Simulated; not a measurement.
# Sr4N2, r2SCAN: a self-consistent calculation at fixed positions

Program: an electronic-structure code (development build), plane waves with its own PAW datasets. The cell is strained, with displaced atoms. It was generated, and needn't be a real material.

## Input

Lengths are in Å, energies in eV and positions fractional. Keys for the starting density, mixing and convergence are left out.

```yaml
crystal:
  lattice:
    - [5.595933, 3.251545, 0.023146]
    - [-1.878366, 3.274157, 0.03825]
    - [-1.884945, 1.16424, 6.436431]
  atoms:
    - { symbol: Sr, position: [0.158983, 0.562067, 0.787384] }
    - { symbol: Sr, position: [0.618657, 0.101496, 0.812273] }
    - { symbol: Sr, position: [0.376491, 0.892744, 0.181007] }
    - { symbol: Sr, position: [0.910908, 0.450879, 0.214272] }
    - { symbol: "N", position: [0.993728, 0.007986, 0.970701] }
    - { symbol: "N", position: [0.519357, 0.511992, 0.948791] }
kpoints:
  mp_grid: { grid: [3, 5, 3], shift: [0.5, 0.0, 0.0] }
magnetization:
  spin_polarized: false
scf:
  occupations: { method: fermi_dirac }
  lower_state_search: "off"
hamiltonian:
  pseudopotentials: { kind: paw }
  xc: r2scan
basis:
  ecutwfc: 500
```

## Result

- Free energy: -14992.3270 eV per cell, -2498.7212 eV per atom (its zero depends on the PAW datasets)
- Energy extrapolated to zero smearing: -14992.2912 eV per cell
- Valence electrons: 50
- k-points at the start of the run: 23
- Spin: not polarised

Electrons near each atom are the smooth valence density's integral over a sphere (radii in Å: Sr 1.40, N 1.02). The spheres may overlap, only waves up to 11 Å⁻¹ are summed, and the values aren't ionic charges.

| Atom | Electrons |
|---|---|
| Sr 1 | 8.22 |
| Sr 2 | 8.44 |
| Sr 3 | 8.14 |
| Sr 4 | 8.15 |
| N 5 | 4.78 |
| N 6 | 4.89 |

Long-wave Fourier components of the smooth valence density, as the integral over the cell of the density times exp(-iG·r), in electrons:

| h k l | d, Å | Re | Im |
|---|---|---|---|
| 0 0 1 | 6.420 | 19.6 | 2.69 |
| 1 0 0 | 6.390 | -0.48 | -1.88 |
| 1 0 -1 | 4.938 | -1.93 | 3.00 |
| 1 0 1 | 4.207 | -1.31 | -2.72 |
| 0 1 1 | 3.641 | 3.75 | 0.25 |
| 0 1 0 | 3.601 | -1.61 | 0.64 |
| 1 -1 -1 | 3.215 | 6.42 | -1.97 |
| 1 1 0 | 3.211 | 2.01 | 0.32 |
| 0 0 2 | 3.210 | -8.98 | 3.57 |
| 2 0 0 | 3.195 | 8.20 | -0.74 |
| 1 1 1 | 3.115 | -11.2 | 3.05 |
| 1 0 -2 | 3.071 | 1.44 | 2.91 |
| 1 -1 0 | 3.068 | -10.8 | 1.72 |
| 2 0 -1 | 3.061 | -10.2 | 1.48 |

This state isn't known to be the ground state.
